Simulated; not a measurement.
# Na3F3N3Mn, LDA: a self-consistent calculation at fixed positions

Program: an electronic-structure code (development build), plane waves with its own PAW datasets. The cell is a known structure type with other elements put in, at an estimated volume. It was generated, and needn't be a real material.

## Input

Lengths are in Å, energies in eV and positions fractional. Keys for the starting density, mixing and convergence are left out.

```yaml
crystal:
  lattice:
    - [0.0, -3.20365033, 4.60885657]
    - [2.70696466, -1.71339391, -4.60885657]
    - [5.81923617, 0.0, 0.0]
  atoms:
    - { symbol: Na, position: [0.2275, 0.455, 0.3175] }
    - { symbol: F, position: [0.8246, 0.9566, 0.6908] }
    - { symbol: F, position: [0.3526, 0.1772, 0.6908] }
    - { symbol: F, position: [0.132, 0.4846, 0.6908] }
    - { symbol: "N", position: [0.2542, 0.1548, 0.1533] }
    - { symbol: "N", position: [0.6919, 0.9461, 0.1533] }
    - { symbol: "N", position: [0.9006, 0.5925, 0.1533] }
    - { symbol: Mn, position: [0.0, 0.0, 0.0] }
    - { symbol: Na, position: [0.7349, 0.4698, 0.7953] }
    - { symbol: Na, position: [0.51, 0.02, 0.47] }
kpoints:
  mp_grid: { grid: [4, 5, 4], shift: [0.5, 0.5, 0.0] }
magnetization:
  spin_polarized: false
scf:
  occupations: { method: fermi_dirac }
  lower_state_search: "off"
hamiltonian:
  pseudopotentials: { kind: paw }
  xc: lda
basis:
  ecutwfc: 420
```

## Result

- Free energy: -11743.2395 eV per cell, -1174.3240 eV per atom (its zero depends on the PAW datasets)
- Energy extrapolated to zero smearing: -11743.1126 eV per cell
- Valence electrons: 78
- k-points at the start of the run: 40
- Spin: not polarised

Electrons near each atom are the smooth valence density's integral over a sphere (radii in Å: Na 1.40, F 0.96, N 1.02, Mn 1.40). The spheres may overlap, only waves up to 11 Å⁻¹ are summed, and the values aren't ionic charges.

| Atom | Electrons |
|---|---|
| Na 1 | 8.46 |
| F 2 | 6.66 |
| F 3 | 6.66 |
| F 4 | 6.66 |
| N 5 | 4.54 |
| N 6 | 4.54 |
| N 7 | 4.54 |
| Mn 8 | 16.03 |
| Na 9 | 8.42 |
| Na 10 | 8.50 |

Long-wave Fourier components of the smooth valence density, as its integral over the cell times exp(-iG·r), in electrons:

| h k l | d, Å | Re | Im |
|---|---|---|---|
| 0 0 1 | 4.833 | 4.22 | 6.37 |
| 0 1 1 | 4.609 | 10.2 | 1.38 |
| 1 0 0 | 4.609 | 10.2 | -1.38 |
| 1 -1 0 | 4.609 | 10.2 | 1.38 |
| 1 -1 -1 | 4.037 | 10.0 | -8.61 |
| 0 1 0 | 4.037 | 10.0 | -8.61 |
| 1 0 1 | 4.037 | 10.0 | 8.61 |
| 0 1 2 | 2.906 | 23.2 | -5.21 |
| 1 0 -1 | 2.906 | 23.2 | 5.21 |
| 1 -1 1 | 2.906 | 23.2 | -5.21 |
| 1 1 1 | 2.807 | 19.1 | -4.41 |
| 1 -2 -1 | 2.807 | 19.1 | -4.41 |
| 2 -1 0 | 2.807 | 19.1 | 4.41 |
| 0 1 -1 | 2.490 | 1.34 | 3.89 |

This state isn't known to be the ground state.
